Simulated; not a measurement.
# K2OsCl6, PBE: a self-consistent calculation at fixed positions

Program: an electronic-structure code (development build), plane waves with its own PAW datasets. The cell is a slab in vacuum. It was generated, and needn't be a real material.

## Input

Lengths are in Å, energies in eV and positions fractional. Keys for the starting density, mixing and convergence are left out.

```yaml
crystal:
  lattice:
    - [6.780313, 0.0, 0.0]
    - [3.333012, -5.821998, 0.0]
    - [0.0, 0.0, 18.62309268]
  atoms:
    - { symbol: K, position: [0.37363, 0.372274, 0.46127978] }
    - { symbol: K, position: [0.043373, 0.038194, 0.60820493] }
    - { symbol: Os, position: [0.038225, 0.050039, 0.38727278] }
    - { symbol: Cl, position: [0.869384, 0.366818, 0.46032277] }
    - { symbol: Cl, position: [0.532606, 0.529569, 0.6089923] }
    - { symbol: Cl, position: [0.534587, 0.046336, 0.61272722] }
    - { symbol: Cl, position: [0.865048, 0.887294, 0.45664409] }
    - { symbol: Cl, position: [0.358867, 0.875499, 0.45949484] }
    - { symbol: Cl, position: [0.041894, 0.543766, 0.61052001] }
kpoints:
  mp_grid: { grid: [3, 3, 1], shift: [0.0, 0.5, 0.0] }
magnetization:
  spin_polarized: false
scf:
  occupations: { method: fermi_dirac }
hamiltonian:
  pseudopotentials: { kind: paw }
  xc: pbe
basis:
  ecutwfc: 420
```

## Result

- Free energy: -20939.9836 eV per cell, -2326.6648 eV per atom (its zero depends on the PAW datasets)
- Energy extrapolated to zero smearing: -20939.8090 eV per cell
- Valence electrons: 76
- k-points at the start of the run: 5
- Spin: not polarised

Electrons near each atom are the smooth valence density's integral over a sphere (radii in Å: K 1.40, Os 1.40, Cl 1.28). The spheres may overlap, only waves up to 11 Å⁻¹ are summed, and the values aren't ionic charges.

| Atom | Electrons |
|---|---|
| K 1 | 7.80 |
| K 2 | 7.79 |
| Os 3 | 14.65 |
| Cl 4 | 6.20 |
| Cl 5 | 6.01 |
| Cl 6 | 6.01 |
| Cl 7 | 6.17 |
| Cl 8 | 6.19 |
| Cl 9 | 6.01 |

Long-wave Fourier components of the smooth valence density, as the integral over the cell of the density times exp(-iG·r), in electrons:

| h k l | d, Å | Re | Im |
|---|---|---|---|
| 0 0 1 | 18.623 | -63.1 | 1.40 |
| 0 0 2 | 9.312 | 31.9 | 0.62 |
| 0 0 3 | 6.208 | 1.04 | -6.82 |
| 1 0 0 | 5.884 | 13.3 | -5.24 |
| 1 1 0 | 5.834 | 13.9 | -5.49 |
| 0 1 0 | 5.822 | 13.6 | -6.49 |
| 1 0 1 | 5.611 | -11.4 | -3.42 |
| 1 0 -1 | 5.611 | -8.34 | 11.9 |
| 1 1 1 | 5.567 | -15.2 | -2.87 |
| 1 1 -1 | 5.567 | -6.49 | 10.6 |
| 0 1 1 | 5.557 | -12.5 | -2.22 |
| 0 1 -1 | 5.557 | -7.69 | 12.8 |
| 1 0 2 | 4.974 | 3.74 | 8.93 |
| 1 0 -2 | 4.974 | -0.75 | -12.6 |

This state isn't known to be the ground state.
